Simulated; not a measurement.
# Hg2CuHf, PBE: a self-consistent calculation at fixed positions

Program: an electronic-structure code (development build), plane waves with its own PAW datasets. The cell is strained, with displaced atoms. It was generated, and needn't be a real material.

## Input

Lengths are in Å, energies in eV and positions fractional. Keys for the starting density, mixing and convergence are left out.

```yaml
crystal:
  lattice:
    - [0.073676, 3.466517, 3.363379]
    - [3.61528, 0.001304, 3.435752]
    - [3.572124, 3.495732, 0.044461]
  atoms:
    - { symbol: Hg, position: [0.993428, 0.969915, 0.056931] }
    - { symbol: Hg, position: [0.734033, 0.755672, 0.763626] }
    - { symbol: Cu, position: [0.548089, 0.497563, 0.392869] }
    - { symbol: Hf, position: [0.303232, 0.212276, 0.210787] }
kpoints:
  mp_grid: { grid: [5, 5, 5], shift: [0.0, 0.0, 0.5] }
magnetization:
  spin_polarized: false
scf:
  occupations: { method: fermi_dirac }
  lower_state_search: "off"
hamiltonian:
  pseudopotentials: { kind: paw }
  xc: pbe
basis:
  ecutwfc: 420
```

## Result

- Free energy: -49972.2848 eV per cell, -12493.0712 eV per atom (its zero depends on the PAW datasets)
- Energy extrapolated to zero smearing: -49972.2518 eV per cell
- Valence electrons: 85
- k-points at the start of the run: 63
- Spin: not polarised

Electrons near each atom are the smooth valence density's integral over a sphere (radii in Å: Hg 1.40, Cu 1.40, Hf 1.40). The spheres may overlap, only waves up to 11 Å⁻¹ are summed, and the values aren't ionic charges.

| Atom | Electrons |
|---|---|
| Hg 1 | 18.76 |
| Hg 2 | 18.63 |
| Cu 3 | 18.43 |
| Hf 4 | 23.74 |

Long-wave Fourier components of the smooth valence density, as its integral over the cell times exp(-iG·r), in electrons:

| h k l | d, Å | Re | Im |
|---|---|---|---|
| 1 1 1 | 4.051 | -3.30 | -3.20 |
| 0 1 0 | 4.050 | 4.01 | -1.90 |
| 0 0 1 | 3.983 | 7.71 | -19.8 |
| 1 0 0 | 3.938 | -8.52 | 1.44 |
| 0 1 1 | 3.555 | -4.93 | 0.33 |
| 1 0 1 | 3.480 | -5.05 | 2.76 |
| 1 1 0 | 3.376 | -4.10 | -0.29 |
| 1 1 2 | 2.498 | 40.0 | 11.4 |
| 1 2 1 | 2.490 | 46.8 | 10.9 |
| 1 -1 0 | 2.476 | 45.5 | -12.3 |
| 0 1 -1 | 2.433 | 43.8 | -2.34 |
| 2 1 1 | 2.413 | 47.2 | -1.66 |
| 1 0 -1 | 2.408 | 38.5 | -13.0 |
| 1 2 2 | 2.153 | 11.6 | -15.2 |

This state isn't known to be the ground state.
